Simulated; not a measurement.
# K4Ag2As2, r2SCAN0: a self-consistent calculation at fixed positions

Program: an electronic-structure code (development build), plane waves with its own PAW datasets. The cell is a known structure type with other elements put in, then strained and with its atoms displaced. It was generated, and needn't be a real material.

## Input

Lengths are in Å, energies in eV and positions fractional. Keys for the starting density, mixing and convergence are left out.

```yaml
crystal:
  lattice:
    - [4.896524, 4.105503, 0.038607]
    - [4.877674, -4.082991, -0.026819]
    - [-0.007496, -0.049692, -6.190344]
  atoms:
    - { symbol: K, position: [0.689461, 0.961301, 0.726147] }
    - { symbol: K, position: [0.306552, 0.034012, 0.230668] }
    - { symbol: K, position: [0.967706, 0.677283, 0.265297] }
    - { symbol: K, position: [0.021894, 0.316664, 0.787457] }
    - { symbol: Ag, position: [0.499769, 0.522967, 0.020771] }
    - { symbol: Ag, position: [0.490812, 0.500028, 0.503587] }
    - { symbol: As, position: [0.218641, 0.77273, 0.733688] }
    - { symbol: As, position: [0.778635, 0.220177, 0.251615] }
kpoints:
  mp_grid: { grid: [2, 2, 2], shift: [0, 0, 0] }
magnetization:
  spin_polarized: false
scf:
  occupations: { method: gaussian, width: 0.2882 }
hamiltonian:
  pseudopotentials: { kind: paw }
  xc: r2scan0
basis:
  ecutwfc: 500
```

## Result

The hybrid ran on the mesh above. Its free energy and density were then corrected to a 3×3×3 mesh, by adding the change that an r2SCAN run showed between the two meshes.

- Free energy: -31107.2964 eV per cell, -3888.4120 eV per atom (its zero depends on the PAW datasets)
- Valence electrons: 104
- k-points at the start of the run: 8
- Spin: not polarised

Electrons near each atom are the smooth valence density's integral over a sphere (radii in Å: K 1.40, Ag 1.40, As 1.40). The spheres may overlap, only waves up to 11 Å⁻¹ are summed, and the values aren't ionic charges.

| Atom | Electrons |
|---|---|
| K 1 | 7.84 |
| K 2 | 7.84 |
| K 3 | 7.84 |
| K 4 | 7.84 |
| Ag 5 | 17.99 |
| Ag 6 | 18.00 |
| As 7 | 13.97 |
| As 8 | 13.95 |

Long-wave Fourier components of the smooth valence density, as the integral over the cell of the density times exp(-iG·r), in electrons:

| h k l | d, Å | Re | Im |
|---|---|---|---|
| 1 0 0 | 6.291 | -19.7 | -0.55 |
| 0 1 0 | 6.262 | -21.3 | 2.66 |
| 0 0 1 | 6.190 | -0.88 | -2.12 |
| 1 1 0 | 4.887 | 42.3 | -1.20 |
| 1 0 -1 | 4.443 | -13.8 | -1.64 |
| 0 1 1 | 4.426 | -16.0 | 0.06 |
| 1 0 1 | 4.382 | 15.3 | 1.69 |
| 0 1 -1 | 4.379 | 15.0 | -2.57 |
| 1 -1 0 | 4.094 | 2.10 | 3.36 |
| 1 1 -1 | 3.840 | -0.80 | -4.67 |
| 1 1 1 | 3.831 | -2.79 | -7.29 |
| 1 -1 -1 | 3.440 | 14.5 | 3.39 |
| 1 -1 1 | 3.390 | -13.0 | 0.19 |
| 2 0 0 | 3.145 | 8.99 | 1.67 |

This state isn't known to be the ground state.
